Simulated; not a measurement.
# YSi2S3, PBE0: a self-consistent calculation at fixed positions

Program: an electronic-structure code (development build), plane waves with its own PAW datasets. The cell is a known structure type with other elements put in, at an estimated volume. It was generated, and needn't be a real material.

## Input

Lengths are in Å, energies in eV and positions fractional. Keys for the starting density, mixing and convergence are left out.

```yaml
crystal:
  lattice:
    - [6.321693, 0.0, 0.0]
    - [-3.160846, 5.474752, 0.0]
    - [0.0, 0.0, 3.492444]
  atoms:
    - { symbol: "Y", position: [0.0, 0.0, 0.0] }
    - { symbol: Si, position: [0.3333, 0.6667, 0.0] }
    - { symbol: Si, position: [0.6666, 0.3333, 0.0] }
    - { symbol: S, position: [0.5, 0.0, 0.5] }
    - { symbol: S, position: [0.5, 0.5, 0.5] }
    - { symbol: S, position: [0.0, 0.5, 0.5] }
kpoints:
  mp_grid: { grid: [2, 2, 4], shift: [0, 0, 0] }
magnetization:
  spin_polarized: false
scf:
  occupations: { method: cold, width: 0.0146 }
hamiltonian:
  pseudopotentials: { kind: paw }
  xc: pbe0
basis:
  ecutwfc: 420
```

## Result

The hybrid ran on the mesh above. Its free energy and density were then corrected to a 4×4×5 mesh, by adding the change that a PBE run showed between the two meshes.

- Free energy: -7831.5253 eV per cell, -1305.2542 eV per atom (its zero depends on the PAW datasets)
- Valence electrons: 37
- k-points at the start of the run: 9
- Spin: not polarised

Electrons near each atom are the smooth valence density's integral over a sphere (radii in Å: Y 1.40, Si 1.40, S 1.32). The spheres may overlap, only waves up to 11 Å⁻¹ are summed, and the values aren't ionic charges.

| Atom | Electrons |
|---|---|
| Y 1 | 8.58 |
| Si 2 | 3.18 |
| Si 3 | 3.18 |
| S 4 | 5.34 |
| S 5 | 5.34 |
| S 6 | 5.34 |

Long-wave Fourier components of the smooth valence density, as its integral over the cell times exp(-iG·r), in electrons:

| h k l | d, Å | Re | Im |
|---|---|---|---|
| 0 1 0 | 5.475 | 0.86 | 0.00 |
| 1 0 0 | 5.475 | 0.87 | 0.00 |
| 1 -1 0 | 5.475 | 0.87 | 0.00 |
| 0 0 1 | 3.492 | -1.19 | 0.00 |
| 1 1 0 | 3.161 | 4.95 | 0.00 |
| 1 -2 0 | 3.161 | 4.95 | 0.00 |
| 2 -1 0 | 3.161 | 4.94 | 0.00 |
| 0 1 1 | 2.944 | 6.41 | 0.00 |
| 0 1 -1 | 2.944 | 6.41 | 0.00 |
| 1 0 1 | 2.944 | 6.41 | 0.00 |
| 1 0 -1 | 2.944 | 6.41 | 0.00 |
| 1 -1 1 | 2.944 | 6.41 | 0.00 |
| 1 -1 -1 | 2.944 | 6.41 | 0.00 |
| 0 2 0 | 2.737 | 10.6 | 0.00 |

This state isn't known to be the ground state.
